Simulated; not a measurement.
# H2La2, PBE: a self-consistent calculation at fixed positions

Program: an electronic-structure code (development build), plane waves with its own PAW datasets. The cell is a known structure type with other elements put in, at an estimated volume. It was generated, and needn't be a real material.

## Input

Lengths are in Å, energies in eV and positions fractional. Keys for the starting density, mixing and convergence are left out.

```yaml
crystal:
  lattice:
    - [2.298051, 3.980341, 0.0]
    - [-2.298051, 3.980341, 0.0]
    - [0.0, 0.0, 4.926018]
  atoms:
    - { symbol: H, position: [0.0, 0.0, 0.0] }
    - { symbol: H, position: [0.0, 0.0, 0.5] }
    - { symbol: La, position: [0.3333, 0.3334, 0.25] }
    - { symbol: La, position: [0.6666, 0.6667, 0.75] }
kpoints:
  mp_grid: { grid: [5, 5, 4], shift: [0.0, 0.0, 0.0] }
magnetization:
  spin_polarized: false
scf:
  occupations: { method: fermi_dirac }
  lower_state_search: "off"
hamiltonian:
  pseudopotentials: { kind: paw }
  xc: pbe
basis:
  ecutwfc: 420
```

## Result

- Free energy: -12532.0297 eV per cell, -3133.0074 eV per atom (its zero depends on the PAW datasets)
- Energy extrapolated to zero smearing: -12531.9696 eV per cell
- Valence electrons: 24
- k-points at the start of the run: 27
- Spin: not polarised

Electrons near each atom are the smooth valence density's integral over a sphere (radii in Å: H 0.66, La 1.40). The spheres may overlap, only waves up to 11 Å⁻¹ are summed, and the values aren't ionic charges.

| Atom | Electrons |
|---|---|
| H 1 | 0.56 |
| H 2 | 0.56 |
| La 3 | 8.18 |
| La 4 | 8.18 |

Long-wave Fourier components of the smooth valence density, as its integral over the cell times exp(-iG·r), in electrons:

| h k l | d, Å | Re | Im |
|---|---|---|---|
| 0 1 0 | 3.980 | -4.21 | 0.00 |
| 1 0 0 | 3.980 | -4.21 | 0.00 |
| 1 1 0 | 3.980 | -4.20 | 0.00 |
| 0 1 1 | 3.096 | -7.10 | 0.00 |
| 0 1 -1 | 3.096 | 7.10 | 0.00 |
| 1 0 1 | 3.096 | -7.10 | 0.00 |
| 1 0 -1 | 3.096 | 7.10 | 0.00 |
| 1 1 1 | 3.096 | 7.10 | 0.00 |
| 1 1 -1 | 3.096 | -7.10 | 0.00 |
| 0 0 2 | 2.463 | -4.32 | 0.00 |
| 1 -1 0 | 2.298 | 5.69 | 0.00 |
| 1 2 0 | 2.298 | 5.69 | 0.00 |
| 2 1 0 | 2.298 | 5.69 | 0.00 |
| 0 1 2 | 2.094 | 2.63 | 0.00 |

This state isn't known to be the ground state.
